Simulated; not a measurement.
# Au2La2Rb2Se6, r2SCAN: a self-consistent calculation at fixed positions

Program: an electronic-structure code (development build), plane waves with its own PAW datasets. The cell is a known structure type with other elements put in, at an estimated volume. It was generated, and needn't be a real material.

## Input

Lengths are in Å, energies in eV and positions fractional. Keys for the starting density, mixing and convergence are left out.

```yaml
crystal:
  lattice:
    - [4.349014, 0.0, 0.0]
    - [2.174507, -7.772472, 0.0]
    - [0.0, 0.0, -11.272528]
  atoms:
    - { symbol: Au, position: [0.45581, 0.08838, 0.75] }
    - { symbol: Au, position: [0.54419, 0.91162, 0.25] }
    - { symbol: La, position: [0.0, 0.0, 0.0] }
    - { symbol: La, position: [0.0, 0.0, 0.5] }
    - { symbol: Rb, position: [0.74254, 0.51492, 0.75] }
    - { symbol: Rb, position: [0.25746, 0.48508, 0.25] }
    - { symbol: Se, position: [0.37349, 0.25302, 0.9474] }
    - { symbol: Se, position: [0.62651, 0.74698, 0.4474] }
    - { symbol: Se, position: [0.62651, 0.74698, 0.0526] }
    - { symbol: Se, position: [0.37349, 0.25302, 0.5526] }
    - { symbol: Se, position: [0.06187, 0.87626, 0.75] }
    - { symbol: Se, position: [0.93813, 0.12374, 0.25] }
kpoints:
  mp_grid: { grid: [4, 3, 2], shift: [0.5, 0.0, 0.0] }
magnetization:
  spin_polarized: false
scf:
  occupations: { method: cold, width: 0.0118 }
  lower_state_search: "off"
hamiltonian:
  pseudopotentials: { kind: paw }
  xc: r2scan
basis:
  ecutwfc: 500
```

## Result

- Free energy: -78296.7652 eV per cell, -6524.7304 eV per atom (its zero depends on the PAW datasets)
- Energy extrapolated to zero smearing: -78296.7648 eV per cell
- Valence electrons: 174
- k-points at the start of the run: 12
- Spin: not polarised

Electrons near each atom are the smooth valence density's integral over a sphere (radii in Å: Au 1.40, La 1.40, Rb 1.40, Se 1.40). The spheres may overlap, only waves up to 11 Å⁻¹ are summed, and the values aren't ionic charges.

| Atom | Electrons |
|---|---|
| Au 1 | 17.85 |
| Au 2 | 17.85 |
| La 3 | 8.15 |
| La 4 | 8.15 |
| Rb 5 | 7.46 |
| Rb 6 | 7.46 |
| Se 7 | 15.06 |
| Se 8 | 15.06 |
| Se 9 | 15.06 |
| Se 10 | 15.06 |
| Se 11 | 15.04 |
| Se 12 | 15.04 |

Long-wave Fourier components of the smooth valence density, as its integral over the cell times exp(-iG·r), in electrons:

| h k l | d, Å | Re | Im |
|---|---|---|---|
| 0 1 0 | 7.772 | 52.9 | 0.00 |
| 0 1 1 | 6.399 | 15.0 | 0.00 |
| 0 1 -1 | 6.399 | -15.0 | 0.00 |
| 0 0 2 | 5.636 | -14.2 | 0.00 |
| 0 1 2 | 4.563 | -20.2 | 0.00 |
| 0 1 -2 | 4.563 | -20.2 | 0.00 |
| 1 0 0 | 4.188 | -28.8 | 0.00 |
| 1 1 0 | 4.188 | -28.8 | 0.00 |
| 1 0 1 | 3.926 | 18.1 | 0.00 |
| 1 0 -1 | 3.926 | -18.1 | 0.00 |
| 1 1 1 | 3.926 | -18.1 | 0.00 |
| 1 1 -1 | 3.926 | 18.1 | 0.00 |
| 0 2 0 | 3.886 | -15.5 | 0.00 |
| 0 2 1 | 3.674 | 1.13 | 0.00 |

This state isn't known to be the ground state.
